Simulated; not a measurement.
# Ca4S4, r2SCAN: a self-consistent calculation at fixed positions

Program: an electronic-structure code (development build), plane waves with its own PAW datasets. The cell is disordered. It was generated, and needn't be a real material.

## Input

Lengths are in Å, energies in eV and positions fractional. Keys for the starting density, mixing and convergence are left out.

```yaml
crystal:
  lattice:
    - [4.906204, 0.344424, -0.01567]
    - [-0.833614, 5.578808, -0.473573]
    - [-0.903599, 0.799412, 7.212582]
  atoms:
    - { symbol: Ca, position: [0.520522, 0.204999, 0.704761] }
    - { symbol: Ca, position: [0.987215, 0.608449, 0.553515] }
    - { symbol: Ca, position: [0.673985, 0.431253, 0.14391] }
    - { symbol: Ca, position: [0.328087, 0.913771, 0.237412] }
    - { symbol: S, position: [0.362062, 0.729936, 0.877003] }
    - { symbol: S, position: [0.958439, 0.111629, 0.46266] }
    - { symbol: S, position: [0.069593, 0.265225, 0.917479] }
    - { symbol: S, position: [0.791152, 0.920798, 0.023694] }
kpoints:
  mp_grid: { grid: [4, 3, 3], shift: [0.5, 0.0, 0.0] }
magnetization:
  spin_polarized: false
scf:
  occupations: { method: methfessel_paxton, width: 0.0101 }
  lower_state_search: "off"
hamiltonian:
  pseudopotentials: { kind: paw }
  xc: r2scan
basis:
  ecutwfc: 500
```

## Result

- Free energy: -10919.1379 eV per cell, -1364.8922 eV per atom (its zero depends on the PAW datasets)
- Energy extrapolated to zero smearing: -10919.1379 eV per cell
- Valence electrons: 64
- k-points at the start of the run: 18
- Spin: not polarised

Electrons near each atom are the smooth valence density's integral over a sphere (radii in Å: Ca 1.40, S 1.32). The spheres may overlap, only waves up to 11 Å⁻¹ are summed, and the values aren't ionic charges.

| Atom | Electrons |
|---|---|
| Ca 1 | 8.36 |
| Ca 2 | 8.39 |
| Ca 3 | 8.39 |
| Ca 4 | 8.41 |
| S 5 | 5.29 |
| S 6 | 5.32 |
| S 7 | 5.27 |
| S 8 | 5.33 |

Long-wave Fourier components of the smooth valence density, as the integral over the cell of the density times exp(-iG·r), in electrons:

| h k l | d, Å | Re | Im |
|---|---|---|---|
| 0 0 1 | 7.257 | 3.80 | -0.02 |
| 0 1 0 | 5.640 | 2.40 | -2.63 |
| 1 0 0 | 4.870 | -0.32 | 1.71 |
| 0 1 1 | 4.530 | 6.35 | -2.64 |
| 0 1 -1 | 4.380 | -4.30 | 2.78 |
| 1 0 -1 | 4.280 | -10.0 | 1.29 |
| 1 0 1 | 3.843 | -6.49 | 2.07 |
| 1 -1 0 | 3.827 | -9.27 | -8.44 |
| 0 0 2 | 3.628 | 0.15 | -7.48 |
| 1 1 0 | 3.560 | 2.78 | -3.41 |
| 1 -1 -1 | 3.557 | 7.69 | 6.38 |
| 1 1 -1 | 3.279 | 17.7 | -0.70 |
| 1 -1 1 | 3.236 | 0.99 | 4.53 |
| 1 1 1 | 3.119 | -7.99 | -12.5 |

This state isn't known to be the ground state.
